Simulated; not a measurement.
# YSrCu3S2O2, PBE +U: a self-consistent calculation at fixed positions

Program: an electronic-structure code (development build), plane waves with its own PAW datasets. The cell is a crystal's, with a point defect. It was generated, and needn't be a real material.

## Input

Lengths are in Å, energies in eV and positions fractional. Keys for the starting density, mixing and convergence are left out.

```yaml
crystal:
  lattice:
    - [-0.087925, 3.893645, -0.029395]
    - [3.930267, -0.087925, -0.03292]
    - [1.997667, 1.971163, -8.963656]
  atoms:
    - { symbol: "Y", position: [0.607224, 0.613761, 0.819381] }
    - { symbol: Sr, position: [0.40505, 0.424164, 0.191155] }
    - { symbol: Cu, position: [0.970121, 0.017085, 0.997481], spin: 1.0 }
    - { symbol: S, position: [0.163282, 0.164052, 0.649562] }
    - { symbol: S, position: [0.836261, 0.820933, 0.328493] }
    - { symbol: Cu, position: [0.246351, 0.766759, 0.497375], spin: -1.0 }
    - { symbol: Cu, position: [0.764235, 0.22994, 0.494561], spin: -1.0 }
    - { symbol: O, position: [0.025277, 0.514998, 0.991041] }
    - { symbol: O, position: [0.514355, 0.004611, 0.992997] }
kpoints:
  mp_grid: { grid: [5, 5, 2], shift: [0.5, 0.0, 0.5] }
magnetization:
  spin_polarized: true
scf:
  occupations: { method: fermi_dirac }
hamiltonian:
  pseudopotentials: { kind: paw }
  xc: pbe
  hubbard:
    sites: [{ species: Cu, l: d, u_eff: 3.23 }]
    projectors: all-electron-ortho-atomic
total_charge: -2
basis:
  ecutwfc: 420
```

## Result

- Free energy: -30185.9688 eV per cell, -3353.9965 eV per atom (its zero depends on the PAW datasets)
- Energy extrapolated to zero smearing: -30185.8914 eV per cell
- Valence electrons: 104
- k-points at the start of the run: 25
- Spin: collinear, with every site's spin moment under 0.01 μB

Electrons near each atom are the smooth valence density's integral over a sphere (radii in Å: Y 1.40, Sr 1.40, Cu 1.40, S 1.32, O 0.95). The spheres may overlap, only waves up to 11 Å⁻¹ are summed, and the values aren't ionic charges.

| Atom | Electrons |
|---|---|
| Y 1 | 8.99 |
| Sr 2 | 8.25 |
| Cu 3 | 19.59 |
| S 4 | 5.57 |
| S 5 | 5.59 |
| Cu 6 | 18.83 |
| Cu 7 | 18.84 |
| O 8 | 5.73 |
| O 9 | 5.76 |

Long-wave Fourier components of the smooth valence density, as its integral over the cell times exp(-iG·r), in electrons:

| h k l | d, Å | Re | Im |
|---|---|---|---|
| 0 0 1 | 8.931 | -5.08 | 0.18 |
| 0 0 2 | 4.465 | 47.3 | 3.96 |
| 0 1 1 | 3.849 | 4.97 | 0.29 |
| 0 1 0 | 3.821 | 12.8 | 0.54 |
| 1 0 1 | 3.814 | 6.55 | 3.54 |
| 1 0 0 | 3.789 | 11.1 | 3.43 |
| 0 1 2 | 3.305 | 14.9 | -2.82 |
| 1 0 2 | 3.280 | 11.3 | 1.46 |
| 0 1 -1 | 3.252 | 7.95 | -0.88 |
| 1 0 -1 | 3.233 | 9.39 | 3.31 |
| 0 0 3 | 2.977 | -9.66 | 1.64 |
| 1 -1 0 | 2.828 | -9.02 | 6.42 |
| 1 1 1 | 2.703 | -9.32 | 1.23 |
| 1 -1 -1 | 2.697 | 33.3 | 2.95 |

This state isn't known to be the ground state.
